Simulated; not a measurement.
# Cu2Ga2S4, a composed functional: a self-consistent calculation at fixed positions

Program: an electronic-structure code (development build), plane waves with its own PAW datasets. The cell matches entry 9009886 of the Crystallography Open Database, at 1.005 times its volume per atom.

## Input

Lengths are in Å, energies in eV and positions fractional. Keys for the starting density, mixing and convergence are left out.

```yaml
crystal:
  lattice:
    - [-2.67804052, 2.67804052, 5.24564205]
    - [2.67804052, -2.67804052, 5.24564205]
    - [2.67804052, 2.67804052, -5.24564205]
  atoms:
    - { symbol: Cu, position: [0.0, 0.0, 0.0] }
    - { symbol: Cu, position: [0.75, 0.25, 0.5] }
    - { symbol: Ga, position: [0.5, 0.5, 0.0] }
    - { symbol: Ga, position: [0.25, 0.75, 0.5] }
    - { symbol: S, position: [0.375, 0.37885, 0.50385] }
    - { symbol: S, position: [0.62115, 0.125, 0.99615] }
    - { symbol: S, position: [0.875, 0.87115, 0.49615] }
    - { symbol: S, position: [0.12885, 0.625, 0.00385] }
kpoints:
  mp_grid: { grid: [4, 4, 5], shift: [0.0, 0.0, 0.5] }
magnetization:
  spin_polarized: false
scf:
  occupations: { method: fermi_dirac }
  lower_state_search: "off"
hamiltonian:
  pseudopotentials: { kind: paw }
  xc: { exchange: { rpbe: 0.61, rpw86: 0.39 }, correlation: lda }
basis:
  ecutwfc: 420
```

## Result

- Free energy: -24718.9240 eV per cell, -3089.8655 eV per atom (its zero depends on the PAW datasets)
- Energy extrapolated to zero smearing: -24718.9239 eV per cell
- Valence electrons: 88
- k-points at the start of the run: 27
- Spin: not polarised

Electrons near each atom are the smooth valence density's integral over a sphere (radii in Å: Cu 1.40, Ga 1.40, S 1.32). The spheres may overlap, only waves up to 11 Å⁻¹ are summed, and the values aren't ionic charges.

| Atom | Electrons |
|---|---|
| Cu 1 | 18.79 |
| Cu 2 | 18.79 |
| Ga 3 | 12.37 |
| Ga 4 | 12.37 |
| S 5 | 5.53 |
| S 6 | 5.53 |
| S 7 | 5.53 |
| S 8 | 5.53 |

Long-wave Fourier components of the smooth valence density, as its integral over the cell times exp(-iG·r), in electrons:

| h k l | d, Å | Re | Im |
|---|---|---|---|
| 0 1 0 | 4.770 | 5.88 | -5.88 |
| 0 1 -1 | 4.770 | 5.88 | 5.88 |
| 1 0 0 | 4.770 | 5.88 | 5.88 |
| 1 0 -1 | 4.770 | 5.88 | -5.88 |
| 0 2 -1 | 3.071 | 47.8 | -11.2 |
| 1 1 0 | 3.071 | 47.8 | 11.2 |
| 1 1 -2 | 3.071 | 47.8 | 11.2 |
| 2 0 -1 | 3.071 | 47.8 | -11.2 |
| 1 2 -2 | 2.928 | 5.68 | -5.68 |
| 1 2 -1 | 2.928 | 5.68 | 5.68 |
| 2 1 -1 | 2.928 | 5.68 | -5.68 |
| 2 1 -2 | 2.928 | 5.68 | 5.68 |
| 1 -1 1 | 2.678 | 36.1 | 0.00 |
| 1 -1 -1 | 2.678 | 36.1 | 0.00 |

This state isn't known to be the ground state.
